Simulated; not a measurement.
# OsDy, PBE: a self-consistent calculation at fixed positions

Program: an electronic-structure code (development build), plane waves with its own PAW datasets. The cell is a known structure type with other elements put in, then strained and with its atoms displaced. It was generated, and needn't be a real material.

## Input

Lengths are in Å, energies in eV and positions fractional. Keys for the starting density, mixing and convergence are left out.

```yaml
crystal:
  lattice:
    - [3.47027, -0.000267, -0.000339]
    - [-0.000267, 3.467767, -0.000438]
    - [-0.000339, -0.000438, 3.467319]
  atoms:
    - { symbol: Os, position: [0.961678, 0.921659, 0.023808] }
    - { symbol: Dy, position: [0.514625, 0.480343, 0.467365] }
kpoints:
  mp_grid: { grid: [5, 5, 5], shift: [0.5, 0.5, 0.5] }
magnetization:
  spin_polarized: false
scf:
  occupations: { method: gaussian, width: 0.1117 }
  lower_state_search: "off"
hamiltonian:
  pseudopotentials: { kind: paw }
  xc: pbe
basis:
  ecutwfc: 420
```

## Result

- Free energy: -21985.5682 eV per cell, -10992.7841 eV per atom (its zero depends on the PAW datasets)
- Energy extrapolated to zero smearing: -21985.4849 eV per cell
- Valence electrons: 36
- k-points at the start of the run: 63
- Spin: not polarised

Electrons near each atom are the smooth valence density's integral over a sphere (radii in Å: Os 1.40, Dy 1.40). The spheres may overlap, only waves up to 11 Å⁻¹ are summed, and the values aren't ionic charges.

| Atom | Electrons |
|---|---|
| Os 1 | 14.67 |
| Dy 2 | 18.11 |

Long-wave Fourier components of the smooth valence density, as its integral over the cell times exp(-iG·r), in electrons:

| h k l | d, Å | Re | Im |
|---|---|---|---|
| 1 0 0 | 3.470 | -3.78 | 3.80 |
| 0 1 0 | 3.468 | -4.68 | 3.24 |
| 0 0 1 | 3.467 | -3.36 | -4.43 |
| 1 -1 0 | 2.453 | 17.3 | -4.06 |
| 1 0 -1 | 2.453 | 16.8 | -0.42 |
| 1 1 0 | 2.453 | 15.9 | 5.10 |
| 1 0 1 | 2.453 | 17.7 | 1.86 |
| 0 1 -1 | 2.452 | 16.3 | 3.39 |
| 0 1 1 | 2.452 | 16.8 | 5.84 |
| 1 1 -1 | 2.003 | -5.29 | 5.41 |
| 1 -1 1 | 2.003 | -3.95 | -1.89 |
| 1 -1 -1 | 2.003 | -2.82 | 3.00 |
| 1 1 1 | 2.002 | -4.15 | 0.78 |
| 2 0 0 | 1.735 | 10.2 | 0.44 |

This state isn't known to be the ground state.
